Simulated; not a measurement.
# Al2W2O8, PBE with spin-orbit coupling: a self-consistent calculation at fixed positions

Program: an electronic-structure code (development build), plane waves with its own PAW datasets. The cell is strained, with displaced atoms. It was generated, and needn't be a real material.

## Input

Lengths are in Å, energies in eV and positions fractional. Keys for the starting density, mixing and convergence are left out.

```yaml
crystal:
  lattice:
    - [4.56443, 2.867711, 0.027833]
    - [4.572412, -2.880401, -0.01176]
    - [0.174766, -0.031744, -4.583383]
  atoms:
    - { symbol: Al, position: [0.268864, 0.247374, 0.52886] }
    - { symbol: Al, position: [0.74241, 0.718155, 0.497491] }
    - { symbol: W, position: [0.77013, 0.239605, 0.025398] }
    - { symbol: W, position: [0.23807, 0.758499, 0.993204] }
    - { symbol: O, position: [0.394075, 0.901847, 0.700258] }
    - { symbol: O, position: [0.103144, 0.615822, 0.295338] }
    - { symbol: O, position: [0.587116, 0.103247, 0.307791] }
    - { symbol: O, position: [0.890344, 0.410877, 0.695458] }
    - { symbol: O, position: [0.111193, 0.124234, 0.213784] }
    - { symbol: O, position: [0.867696, 0.900675, 0.768733] }
    - { symbol: O, position: [0.411425, 0.388907, 0.782928] }
    - { symbol: O, position: [0.590545, 0.599821, 0.19542] }
kpoints:
  mp_grid: { grid: [4, 4, 4], shift: [0.0, 0.0, 0.0] }
magnetization:
  noncollinear: true
  spin_orbit: true
scf:
  occupations: { method: methfessel_paxton, width: 0.1219 }
hamiltonian:
  pseudopotentials: { kind: paw_fr }
  xc: pbe
basis:
  ecutwfc: 420
```

## Result

- Free energy: -26441.9628 eV per cell, -2203.4969 eV per atom (its zero depends on the PAW datasets)
- Energy extrapolated to zero smearing: -26441.9628 eV per cell
- Valence electrons: 82
- k-points at the start of the run: 36
- Spin: spinor wavefunctions, with every site's spin moment under 0.01 μB

Electrons near each atom are the smooth valence density's integral over a sphere (radii in Å: Al 1.40, W 1.40, O 0.95). The spheres may overlap, only waves up to 11 Å⁻¹ are summed, and the values aren't ionic charges.

| Atom | Electrons |
|---|---|
| Al 1 | 3.89 |
| Al 2 | 3.83 |
| W 3 | 13.22 |
| W 4 | 13.30 |
| O 5 | 5.90 |
| O 6 | 5.83 |
| O 7 | 5.83 |
| O 8 | 5.88 |
| O 9 | 5.82 |
| O 10 | 5.74 |
| O 11 | 5.83 |
| O 12 | 5.89 |

Long-wave Fourier components of the smooth valence density, as its integral over the cell times exp(-iG·r), in electrons:

| h k l | d, Å | Re | Im |
|---|---|---|---|
| 0 1 0 | 4.869 | 0.83 | -0.38 |
| 1 0 0 | 4.859 | 0.13 | 0.16 |
| 0 0 1 | 4.583 | 15.2 | -0.55 |
| 1 1 0 | 4.565 | 16.0 | -0.39 |
| 0 1 1 | 3.390 | -1.67 | 0.42 |
| 1 0 1 | 3.347 | 0.68 | -0.93 |
| 1 0 -1 | 3.321 | 1.46 | 0.33 |
| 1 1 1 | 3.295 | 18.8 | -2.51 |
| 0 1 -1 | 3.287 | 1.83 | -0.07 |
| 1 1 -1 | 3.177 | 19.6 | 0.08 |
| 1 -1 0 | 2.874 | -12.9 | -0.43 |
| 1 2 0 | 2.692 | -2.23 | 1.19 |
| 2 1 0 | 2.687 | -0.20 | -0.74 |
| 1 -1 -1 | 2.450 | -3.23 | 0.24 |

This state isn't known to be the ground state.
